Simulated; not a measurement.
# TiGaCo2, PBEsol with spin-orbit coupling: a self-consistent calculation at fixed positions

Program: an electronic-structure code (development build), plane waves with its own PAW datasets. The cell is strained, with displaced atoms. It was generated, and needn't be a real material.

## Input

Lengths are in Å, energies in eV and positions fractional. Keys for the starting density, mixing and convergence are left out.

```yaml
crystal:
  lattice:
    - [-0.013892, 2.932015, 2.941811]
    - [2.939942, -0.004773, 2.932691]
    - [2.940457, 2.923411, -0.005288]
  atoms:
    - { symbol: Ti, position: [0.552924, 0.437463, 0.528225], spin: 1, spin_axis: [0.70916, 0.70505, -0.00128] }
    - { symbol: Ga, position: [0.973179, 0.999357, 0.001599] }
    - { symbol: Co, position: [0.187577, 0.228061, 0.285971], spin: 3, spin_axis: [0.70916, 0.70505, -0.00128] }
    - { symbol: Co, position: [0.809106, 0.718144, 0.738401], spin: 3, spin_axis: [0.70916, 0.70505, -0.00128] }
kpoints:
  mp_grid: { grid: [5, 5, 5], shift: [0.5, 0.5, 0.5] }
magnetization:
  noncollinear: true
  spin_orbit: true
scf:
  occupations: { method: fermi_dirac }
hamiltonian:
  pseudopotentials: { kind: paw_fr }
  xc: pbesol
basis:
  ecutwfc: 420
```

## Result

- Free energy: -16405.2236 eV per cell, -4101.3059 eV per atom (its zero depends on the PAW datasets)
- Energy extrapolated to zero smearing: -16405.1661 eV per cell
- Valence electrons: 59
- k-points at the start of the run: 125
- Spin: spinor wavefunctions
- Total spin moment of the cell: about (0.0, 0.0, 0.0) μB

Electrons near each atom are the smooth valence density's integral over a sphere (radii in Å: Ti 1.40, Ga 1.40, Co 1.39). The spheres may overlap, only waves up to 11 Å⁻¹ are summed, and the values aren't ionic charges. The spin moments are the program's own, under a smooth weight round each atom that overlaps its neighbours', so an atom can show some of a neighbour's spin and they needn't add up to the total.

| Atom | Electrons | Spin moment (x, y, z), μB |
|---|---|---|
| Ti 1 | 11.37 | 0.00, 0.00, 0.00 |
| Ga 2 | 12.54 | 0.00, 0.00, 0.00 |
| Co 3 | 17.09 | 0.01, 0.01, 0.00 |
| Co 4 | 16.95 | 0.01, 0.01, 0.00 |

Long-wave Fourier components of the smooth valence density, as the integral over the cell of the density times exp(-iG·r), in electrons:

| h k l | d, Å | Re | Im |
|---|---|---|---|
| 1 0 0 | 3.406 | 12.1 | 4.38 |
| 0 0 1 | 3.393 | -2.19 | 1.64 |
| 0 1 0 | 3.392 | 1.48 | -3.18 |
| 1 1 1 | 3.385 | -3.74 | 1.96 |
| 0 1 1 | 2.947 | -8.48 | -0.77 |
| 1 1 0 | 2.940 | -7.04 | -2.23 |
| 1 0 1 | 2.930 | -9.12 | -0.50 |
| 1 0 -1 | 2.087 | 28.9 | 1.99 |
| 1 -1 0 | 2.083 | 28.6 | -4.97 |
| 2 1 1 | 2.077 | 27.5 | 2.01 |
| 1 2 1 | 2.076 | 30.6 | 7.77 |
| 0 1 -1 | 2.074 | 30.3 | 7.57 |
| 1 1 2 | 2.073 | 31.5 | 0.13 |
| 1 -1 -1 | 1.781 | -6.33 | 3.92 |

This state isn't known to be the ground state.
